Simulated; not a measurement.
# LuTl, r2SCAN: a self-consistent calculation at fixed positions

Program: an electronic-structure code (development build), plane waves with its own PAW datasets. The cell is a known structure type with other elements put in, at an estimated volume. It was generated, and needn't be a real material.

## Input

Lengths are in Å, energies in eV and positions fractional. Keys for the starting density, mixing and convergence are left out.

```yaml
crystal:
  lattice:
    - [0.0, 3.058573, 3.058573]
    - [3.058573, 0.0, 3.058573]
    - [3.058573, 3.058573, 0.0]
  atoms:
    - { symbol: Lu, position: [0.0, 0.0, 0.0] }
    - { symbol: Tl, position: [0.5, 0.5, 0.5] }
kpoints:
  mp_grid: { grid: [5, 5, 5], shift: [0.0, 0.0, 0.0] }
magnetization:
  spin_polarized: false
scf:
  occupations: { method: fermi_dirac }
  lower_state_search: "off"
hamiltonian:
  pseudopotentials: { kind: paw }
  xc: r2scan
basis:
  ecutwfc: 500
```

## Result

- Free energy: -26202.4307 eV per cell, -13101.2154 eV per atom (its zero depends on the PAW datasets)
- Energy extrapolated to zero smearing: -26202.3844 eV per cell
- Valence electrons: 38
- k-points at the start of the run: 10
- Spin: not polarised

Electrons near each atom are the smooth valence density's integral over a sphere (radii in Å: Lu 1.40, Tl 1.40). The spheres may overlap, only waves up to 11 Å⁻¹ are summed, and the values aren't ionic charges.

| Atom | Electrons |
|---|---|
| Lu 1 | 22.73 |
| Tl 2 | 11.49 |

Long-wave Fourier components of the smooth valence density, as its integral over the cell times exp(-iG·r), in electrons:

| h k l | d, Å | Re | Im |
|---|---|---|---|
| 1 1 1 | 3.532 | 10.5 | 0.00 |
| 0 1 0 | 3.532 | 10.5 | 0.00 |
| 1 0 0 | 3.532 | 10.5 | 0.00 |
| 0 0 1 | 3.532 | 10.5 | 0.00 |
| 0 1 1 | 3.059 | 24.3 | 0.00 |
| 1 0 1 | 3.059 | 24.3 | 0.00 |
| 1 1 0 | 3.059 | 24.3 | 0.00 |
| 1 2 1 | 2.163 | 17.9 | 0.00 |
| 2 1 1 | 2.163 | 17.9 | 0.00 |
| 0 1 -1 | 2.163 | 17.9 | 0.00 |
| 1 0 -1 | 2.163 | 17.9 | 0.00 |
| 1 1 2 | 2.163 | 17.9 | 0.00 |
| 1 -1 0 | 2.163 | 17.9 | 0.00 |
| 0 2 1 | 1.844 | 8.38 | 0.00 |

This state isn't known to be the ground state.
